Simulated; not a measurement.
# Ni5Yb, BLYP: a self-consistent calculation at fixed positions

Program: an electronic-structure code (development build), plane waves with its own PAW datasets. The cell matches entry 1523790 of the Crystallography Open Database, at 0.999 times its volume per atom.

## Input

Lengths are in Å, energies in eV and positions fractional. Keys for the starting density, mixing and convergence are left out.

```yaml
crystal:
  lattice:
    - [4.83942616, 0.0, 0.0]
    - [-2.41971308, 4.19106701, 0.0]
    - [0.0, 0.0, 3.96371095]
  atoms:
    - { symbol: Ni, position: [0.5, 0.0, 0.5] }
    - { symbol: Ni, position: [0.5, 0.5, 0.5] }
    - { symbol: Ni, position: [0.0, 0.5, 0.5] }
    - { symbol: Yb, position: [0.0, 0.0, 0.0] }
    - { symbol: Ni, position: [0.3333, 0.6667, 0.0] }
    - { symbol: Ni, position: [0.6666, 0.3333, 0.0] }
kpoints:
  mp_grid: { grid: [4, 4, 5], shift: [0.0, 0.0, 0.5] }
magnetization:
  spin_polarized: false
scf:
  occupations: { method: cold, width: 0.0301 }
  lower_state_search: "off"
hamiltonian:
  pseudopotentials: { kind: paw }
  xc: blyp
basis:
  ecutwfc: 420
```

## Result

- Free energy: -43061.0520 eV per cell, -7176.8420 eV per atom (its zero depends on the PAW datasets)
- Energy extrapolated to zero smearing: -43061.0553 eV per cell
- Valence electrons: 114
- k-points at the start of the run: 21
- Spin: not polarised

Electrons near each atom are the smooth valence density's integral over a sphere (radii in Å: Ni 1.38, Yb 1.40). The spheres may overlap, only waves up to 11 Å⁻¹ are summed, and the values aren't ionic charges.

| Atom | Electrons |
|---|---|
| Ni 1 | 17.94 |
| Ni 2 | 17.93 |
| Ni 3 | 17.93 |
| Yb 4 | 22.12 |
| Ni 5 | 17.91 |
| Ni 6 | 17.91 |

Long-wave Fourier components of the smooth valence density, as its integral over the cell times exp(-iG·r), in electrons:

| h k l | d, Å | Re | Im |
|---|---|---|---|
| 0 1 0 | 4.191 | -11.6 | 0.00 |
| 1 0 0 | 4.191 | -11.6 | 0.00 |
| 1 -1 0 | 4.191 | -11.6 | 0.00 |
| 0 0 1 | 3.964 | 3.74 | 0.00 |
| 0 1 1 | 2.880 | 16.0 | 0.00 |
| 0 1 -1 | 2.880 | 16.0 | 0.00 |
| 1 0 1 | 2.880 | 16.0 | 0.00 |
| 1 0 -1 | 2.880 | 16.0 | 0.00 |
| 1 -1 1 | 2.880 | 16.0 | 0.00 |
| 1 -1 -1 | 2.880 | 16.0 | 0.00 |
| 1 1 0 | 2.420 | 26.1 | 0.01 |
| 1 -2 0 | 2.420 | 26.1 | 0.01 |
| 2 -1 0 | 2.420 | 26.1 | 0.02 |
| 0 2 0 | 2.095 | 34.1 | 0.00 |

This state isn't known to be the ground state.
